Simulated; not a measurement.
# C4B2N2, r2SCAN: a self-consistent calculation at fixed positions

Program: an electronic-structure code (development build), plane waves with its own PAW datasets. The cell is strained, with displaced atoms. It was generated, and needn't be a real material.

## Input

Lengths are in Å, energies in eV and positions fractional. Keys for the starting density, mixing and convergence are left out.

```yaml
crystal:
  lattice:
    - [3.518664, -0.022741, -0.003262]
    - [-0.023029, 3.654219, 0.037944]
    - [-0.003261, 0.037461, 3.560753]
  atoms:
    - { symbol: C, position: [0.46129, 0.271023, 0.229011] }
    - { symbol: C, position: [0.494582, 0.713502, 0.768163] }
    - { symbol: B, position: [0.001442, 0.770309, 0.175886] }
    - { symbol: B, position: [0.031374, 0.2597, 0.741272] }
    - { symbol: "N", position: [0.289548, 0.029433, 0.986103] }
    - { symbol: "N", position: [0.702869, 0.03547, 0.542095] }
    - { symbol: C, position: [0.765475, 0.48619, 0.000466] }
    - { symbol: C, position: [0.285001, 0.467955, 0.518183] }
kpoints:
  mp_grid: { grid: [5, 5, 5], shift: [0.5, 0.0, 0.5] }
magnetization:
  spin_polarized: false
scf:
  occupations: { method: fermi_dirac }
  lower_state_search: "off"
hamiltonian:
  pseudopotentials: { kind: paw }
  xc: r2scan
basis:
  ecutwfc: 500
```

## Result

- Free energy: -2084.4782 eV per cell, -260.5598 eV per atom (its zero depends on the PAW datasets)
- Energy extrapolated to zero smearing: -2084.4749 eV per cell
- Valence electrons: 32
- k-points at the start of the run: 63
- Spin: not polarised

Electrons near each atom are the smooth valence density's integral over a sphere (radii in Å: C 1.06, B 1.15, N 1.02). The spheres may overlap, only waves up to 11 Å⁻¹ are summed, and the values aren't ionic charges.

| Atom | Electrons |
|---|---|
| C 1 | 4.94 |
| C 2 | 4.60 |
| B 3 | 3.79 |
| B 4 | 4.75 |
| N 5 | 5.72 |
| N 6 | 5.25 |
| C 7 | 4.89 |
| C 8 | 5.00 |

Long-wave Fourier components of the smooth valence density, as the integral over the cell of the density times exp(-iG·r), in electrons:

| h k l | d, Å | Re | Im |
|---|---|---|---|
| 0 1 0 | 3.653 | 0.83 | -2.42 |
| 0 0 1 | 3.560 | 1.27 | 1.80 |
| 1 0 0 | 3.518 | -3.93 | -0.96 |
| 0 1 1 | 2.577 | -1.15 | 1.20 |
| 1 -1 0 | 2.551 | 0.11 | -0.39 |
| 0 1 -1 | 2.523 | 1.20 | 0.36 |
| 1 1 0 | 2.518 | -1.37 | 0.30 |
| 1 0 -1 | 2.505 | 1.07 | -1.19 |
| 1 0 1 | 2.501 | 0.26 | -1.64 |
| 1 -1 -1 | 2.089 | 4.42 | -7.01 |
| 1 1 1 | 2.069 | 2.37 | -6.82 |
| 1 -1 1 | 2.058 | -3.87 | -7.62 |
| 1 1 -1 | 2.043 | -3.78 | -6.82 |
| 0 2 0 | 1.827 | 2.77 | -0.87 |

This state isn't known to be the ground state.
